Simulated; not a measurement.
# BaNbO3, PBE0: a self-consistent calculation at fixed positions

Program: an electronic-structure code (development build), plane waves with its own PAW datasets. The cell is strained, with displaced atoms. It was generated, and needn't be a real material.

## Input

Lengths are in Å, energies in eV and positions fractional. Keys for the starting density, mixing and convergence are left out.

```yaml
crystal:
  lattice:
    - [4.031909, 0.004929, -0.034591]
    - [0.004929, 4.138257, 0.000473]
    - [-0.034591, 0.000473, 4.107885]
  atoms:
    - { symbol: Ba, position: [0.502992, 0.507177, 0.509844], spin: 0.0 }
    - { symbol: Nb, position: [0.013915, 0.010913, 0.991375], spin: 1.0 }
    - { symbol: O, position: [0.989625, 0.001175, 0.502712], spin: 0.0 }
    - { symbol: O, position: [0.503872, 0.002851, 0.002277], spin: 0.0 }
    - { symbol: O, position: [0.997562, 0.493759, 0.985916], spin: 0.0 }
kpoints:
  mp_grid: { grid: [5, 4, 5], shift: [0, 0, 0] }
magnetization:
  spin_polarized: true
scf:
  occupations: { method: cold, width: 0.0255 }
hamiltonian:
  pseudopotentials: { kind: paw }
  xc: pbe0
basis:
  ecutwfc: 420
```

## Result

- Free energy: -12215.7635 eV per cell, -2443.1527 eV per atom (its zero depends on the PAW datasets)
- Energy extrapolated to zero smearing: -12215.7635 eV per cell
- Valence electrons: 41
- k-points at the start of the run: 51
- Spin: collinear
- Total spin moment of the cell: about 0.7 μB

Electrons near each atom are the smooth valence density's integral over a sphere (radii in Å: Ba 1.40, Nb 1.40, O 0.95). The spheres may overlap, only waves up to 11 Å⁻¹ are summed, and the values aren't ionic charges. The spin moments are the program's own, from other spheres that don't overlap.

| Atom | Electrons | Spin moment, μB |
|---|---|---|
| Ba 1 | 7.40 | 0.01 |
| Nb 2 | 11.83 | 0.32 |
| O 3 | 5.77 | 0.00 |
| O 4 | 5.80 | 0.00 |
| O 5 | 5.77 | 0.00 |

Long-wave Fourier components of the smooth valence density, as the integral over the cell of the density times exp(-iG·r), in electrons:

| h k l | d, Å | Re | Im |
|---|---|---|---|
| 0 1 0 | 4.138 | 8.60 | -0.70 |
| 0 0 1 | 4.107 | 8.56 | 1.29 |
| 1 0 0 | 4.032 | 8.51 | -0.11 |
| 0 1 1 | 2.916 | 5.24 | -1.05 |
| 0 1 -1 | 2.915 | 5.18 | -0.59 |
| 1 0 -1 | 2.902 | 5.12 | -1.43 |
| 1 1 0 | 2.891 | 5.06 | -1.01 |
| 1 -1 0 | 2.884 | 5.10 | 0.42 |
| 1 0 1 | 2.853 | 4.97 | -0.04 |
| 1 1 -1 | 2.378 | -8.36 | -1.10 |
| 1 -1 -1 | 2.374 | -8.22 | -0.48 |
| 1 1 1 | 2.351 | -8.11 | -0.74 |
| 1 -1 1 | 2.347 | -8.11 | -0.12 |
| 0 2 0 | 2.069 | 14.6 | -0.54 |

This state isn't known to be the ground state.
